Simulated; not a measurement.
# Pb2F2Cl2, PBE: a self-consistent calculation at fixed positions

Program: an electronic-structure code (development build), plane waves with its own PAW datasets. The cell is a crystal's, with a point defect. It was generated, and needn't be a real material.

## Input

Lengths are in Å, energies in eV and positions fractional. Keys for the starting density, mixing and convergence are left out.

```yaml
crystal:
  lattice:
    - [4.060683, -0.015929, 0.007346]
    - [-0.015929, 4.077303, 0.016264]
    - [0.012951, 0.028674, 7.18786]
  atoms:
    - { symbol: Pb, position: [0.250775, 0.266743, 0.189966] }
    - { symbol: F, position: [0.733186, 0.78677, 0.791414] }
    - { symbol: Pb, position: [0.277434, 0.814376, 0.003186] }
    - { symbol: F, position: [0.819217, 0.2335, 0.987789] }
    - { symbol: Cl, position: [0.222614, 0.267758, 0.618751] }
    - { symbol: Cl, position: [0.799132, 0.861707, 0.342621] }
kpoints:
  mp_grid: { grid: [5, 5, 3], shift: [0.0, 0.0, 0.5] }
magnetization:
  spin_polarized: false
scf:
  occupations: { method: fermi_dirac }
  lower_state_search: "off"
hamiltonian:
  pseudopotentials: { kind: paw }
  xc: pbe
total_charge: -1
basis:
  ecutwfc: 420
```

## Result

- Free energy: -27577.2593 eV per cell, -4596.2099 eV per atom (its zero depends on the PAW datasets)
- Energy extrapolated to zero smearing: -27577.2313 eV per cell
- Valence electrons: 57
- k-points at the start of the run: 38
- Spin: not polarised

Electrons near each atom are the smooth valence density's integral over a sphere (radii in Å: Pb 1.40, F 0.96, Cl 1.28). The spheres may overlap, only waves up to 11 Å⁻¹ are summed, and the values aren't ionic charges.

| Atom | Electrons |
|---|---|
| Pb 1 | 12.49 |
| F 2 | 6.63 |
| Pb 3 | 12.36 |
| F 4 | 6.71 |
| Cl 5 | 6.19 |
| Cl 6 | 6.25 |

Long-wave Fourier components of the smooth valence density, as its integral over the cell times exp(-iG·r), in electrons:

| h k l | d, Å | Re | Im |
|---|---|---|---|
| 0 0 1 | 7.188 | 17.0 | -5.31 |
| 0 1 0 | 4.077 | 7.35 | -2.04 |
| 1 0 0 | 4.061 | 2.53 | -7.43 |
| 0 0 2 | 3.594 | 1.61 | -3.15 |
| 0 1 1 | 3.558 | -4.37 | 1.20 |
| 1 0 1 | 3.541 | -8.62 | -4.90 |
| 0 1 -1 | 3.534 | 10.1 | 2.33 |
| 1 0 -1 | 3.530 | 7.76 | -3.05 |
| 1 -1 0 | 2.888 | 6.87 | 5.78 |
| 1 1 0 | 2.866 | -6.41 | -1.51 |
| 0 1 2 | 2.707 | -9.22 | 3.31 |
| 1 0 2 | 2.696 | -12.6 | -2.51 |
| 1 0 -2 | 2.686 | 14.9 | -3.48 |
| 0 1 -2 | 2.685 | 12.7 | -2.84 |

This state isn't known to be the ground state.
